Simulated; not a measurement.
# Nd2O6V2, a composed functional: a self-consistent calculation at fixed positions

Program: an electronic-structure code (development build), plane waves with its own PAW datasets. The cell is a crystal's, with a point defect. It was generated, and needn't be a real material.

## Input

Lengths are in Å, energies in eV and positions fractional. Keys for the starting density, mixing and convergence are left out.

```yaml
crystal:
  lattice:
    - [7.967208, 0.03063, 0.012313]
    - [0.015315, 3.89699, 0.030927]
    - [0.006156, 0.030927, 3.893624]
  atoms:
    - { symbol: Nd, position: [0.006991, 0.987917, 0.9205] }
    - { symbol: Nd, position: [0.496629, 0.982833, 0.019614] }
    - { symbol: O, position: [0.264216, 0.525968, 0.007651] }
    - { symbol: V, position: [0.735944, 0.498912, 0.015211] }
    - { symbol: O, position: [0.986969, 0.539316, 0.494295] }
    - { symbol: O, position: [0.520478, 0.542037, 0.516072] }
    - { symbol: O, position: [0.283234, 2.8e-05, 0.518906] }
    - { symbol: O, position: [0.747108, 0.938734, 0.521536] }
    - { symbol: V, position: [0.268217, 0.516031, 0.496656] }
    - { symbol: O, position: [0.753019, 0.478735, 0.558637] }
kpoints:
  mp_grid: { grid: [3, 5, 5], shift: [0.0, 0.0, 0.0] }
magnetization:
  spin_polarized: false
scf:
  occupations: { method: fermi_dirac, width: 0.1427 }
  lower_state_search: "off"
hamiltonian:
  pseudopotentials: { kind: paw }
  xc: { exchange: { slater: 0.43, rpw86: 0.57 }, correlation: pbe }
basis:
  ecutwfc: 420
```

## Result

- Free energy: -23665.7704 eV per cell, -2366.5770 eV per atom (its zero depends on the PAW datasets)
- Energy extrapolated to zero smearing: -23664.8446 eV per cell
- Valence electrons: 90
- k-points at the start of the run: 38
- Spin: not polarised

Electrons near each atom are the smooth valence density's integral over a sphere (radii in Å: Nd 1.40, O 0.95, V 1.40). The spheres may overlap, only waves up to 11 Å⁻¹ are summed, and the values aren't ionic charges.

| Atom | Electrons |
|---|---|
| Nd 1 | 11.50 |
| Nd 2 | 11.60 |
| O 3 | 5.68 |
| V 4 | 12.73 |
| O 5 | 5.53 |
| O 6 | 5.58 |
| O 7 | 5.70 |
| O 8 | 5.44 |
| V 9 | 13.08 |
| O 10 | 5.61 |

Long-wave Fourier components of the smooth valence density, as the integral over the cell of the density times exp(-iG·r), in electrons:

| h k l | d, Å | Re | Im |
|---|---|---|---|
| 1 0 0 | 7.967 | -4.14 | 0.62 |
| 2 0 0 | 3.983 | -11.4 | 2.60 |
| 0 1 0 | 3.897 | -12.2 | 7.11 |
| 0 0 1 | 3.893 | -3.48 | 5.11 |
| 1 1 0 | 3.511 | 1.48 | -2.28 |
| 1 0 1 | 3.502 | -1.47 | 11.7 |
| 1 0 -1 | 3.494 | 1.09 | 3.52 |
| 1 -1 0 | 3.490 | 0.59 | -1.21 |
| 2 1 0 | 2.796 | 19.5 | 1.26 |
| 2 0 1 | 2.788 | 10.4 | -3.06 |
| 2 0 -1 | 2.780 | 10.1 | -4.90 |
| 0 1 1 | 2.776 | 10.4 | 0.24 |
| 2 -1 0 | 2.775 | 19.5 | -0.44 |
| 0 1 -1 | 2.732 | 10.5 | -4.68 |

This state isn't known to be the ground state. Spin polarisation was switched off, and a magnetic state may lie much lower.
